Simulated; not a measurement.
# Br3PbCsFe2Sb4, a composed functional: a self-consistent calculation at fixed positions

Program: an electronic-structure code (development build), plane waves with its own PAW datasets. The cell is a stack of two films. It was generated, and needn't be a real material.

## Input

Lengths are in Å, energies in eV and positions fractional. Keys for the starting density, mixing and convergence are left out.

```yaml
crystal:
  lattice:
    - [6.013529, 0.011985, 0.041267]
    - [0.012706, 6.260296, 0.040665]
    - [0.066865, 0.062146, 9.36496]
  atoms:
    - { symbol: Br, position: [0.455554, 0.05444, 0.143692] }
    - { symbol: Br, position: [0.925322, 0.039233, 0.450359] }
    - { symbol: Br, position: [0.43864, 0.526716, 0.457531] }
    - { symbol: Pb, position: [0.473835, 0.037203, 0.447693] }
    - { symbol: Cs, position: [0.944092, 0.540669, 0.150969] }
    - { symbol: Fe, position: [0.049907, 0.558552, 0.705467], spin: 4.0 }
    - { symbol: Fe, position: [0.562157, 0.074898, 0.879037], spin: 4.0 }
    - { symbol: Sb, position: [0.218656, 0.892609, 0.725623] }
    - { symbol: Sb, position: [0.86447, 0.197516, 0.720617] }
    - { symbol: Sb, position: [0.332226, 0.423602, 0.88739] }
    - { symbol: Sb, position: [0.734134, 0.694656, 0.884133] }
kpoints:
  mp_grid: { grid: [3, 3, 2], shift: [0.0, 0.0, 0.0] }
magnetization:
  spin_polarized: true
scf:
  occupations: { method: fermi_dirac }
hamiltonian:
  pseudopotentials: { kind: paw }
  xc: { exchange: slater, correlation: pbe }
basis:
  ecutwfc: 420
```

## Result

- Free energy: -58804.3107 eV per cell, -5345.8464 eV per atom (its zero depends on the PAW datasets)
- Energy extrapolated to zero smearing: -58804.1829 eV per cell
- Valence electrons: 136
- k-points at the start of the run: 10
- Spin: collinear
- Total spin moment of the cell: about -0.2 μB

Electrons near each atom are the smooth valence density's integral over a sphere (radii in Å: Br 1.40, Pb 1.40, Cs 1.40, Fe 1.40, Sb 1.40). The spheres may overlap, only waves up to 11 Å⁻¹ are summed, and the values aren't ionic charges. The spin moments are the program's own, from other spheres that don't overlap.

| Atom | Electrons | Spin moment, μB |
|---|---|---|
| Br 1 | 6.02 | -0.02 |
| Br 2 | 6.06 | 0.01 |
| Br 3 | 5.93 | 0.02 |
| Pb 4 | 11.88 | 0.00 |
| Cs 5 | 6.70 | -0.01 |
| Fe 6 | 15.65 | 2.15 |
| Fe 7 | 15.57 | -2.30 |
| Sb 8 | 13.18 | -0.01 |
| Sb 9 | 13.17 | 0.01 |
| Sb 10 | 13.10 | -0.01 |
| Sb 11 | 13.12 | -0.02 |

Long-wave Fourier components of the smooth valence density, as its integral over the cell times exp(-iG·r), in electrons:

| h k l | d, Å | Re | Im |
|---|---|---|---|
| 0 0 1 | 9.364 | 7.42 | 52.3 |
| 0 1 0 | 6.260 | 7.86 | -2.68 |
| 1 0 0 | 6.013 | -7.28 | -1.09 |
| 0 1 1 | 5.236 | -12.8 | -1.50 |
| 0 1 -1 | 5.173 | -9.11 | 5.06 |
| 1 0 1 | 5.092 | -7.57 | 19.9 |
| 1 0 -1 | 5.028 | -12.0 | -4.29 |
| 0 0 2 | 4.682 | -16.5 | 23.7 |
| 1 1 0 | 4.345 | -20.5 | 16.0 |
| 1 -1 0 | 4.328 | -26.7 | -2.68 |
| 1 1 1 | 3.970 | -24.8 | 12.8 |
| 1 -1 1 | 3.930 | 3.92 | -14.7 |
| 1 -1 -1 | 3.927 | 12.0 | 9.53 |
| 1 1 -1 | 3.913 | -10.4 | 5.24 |

This state isn't known to be the ground state.
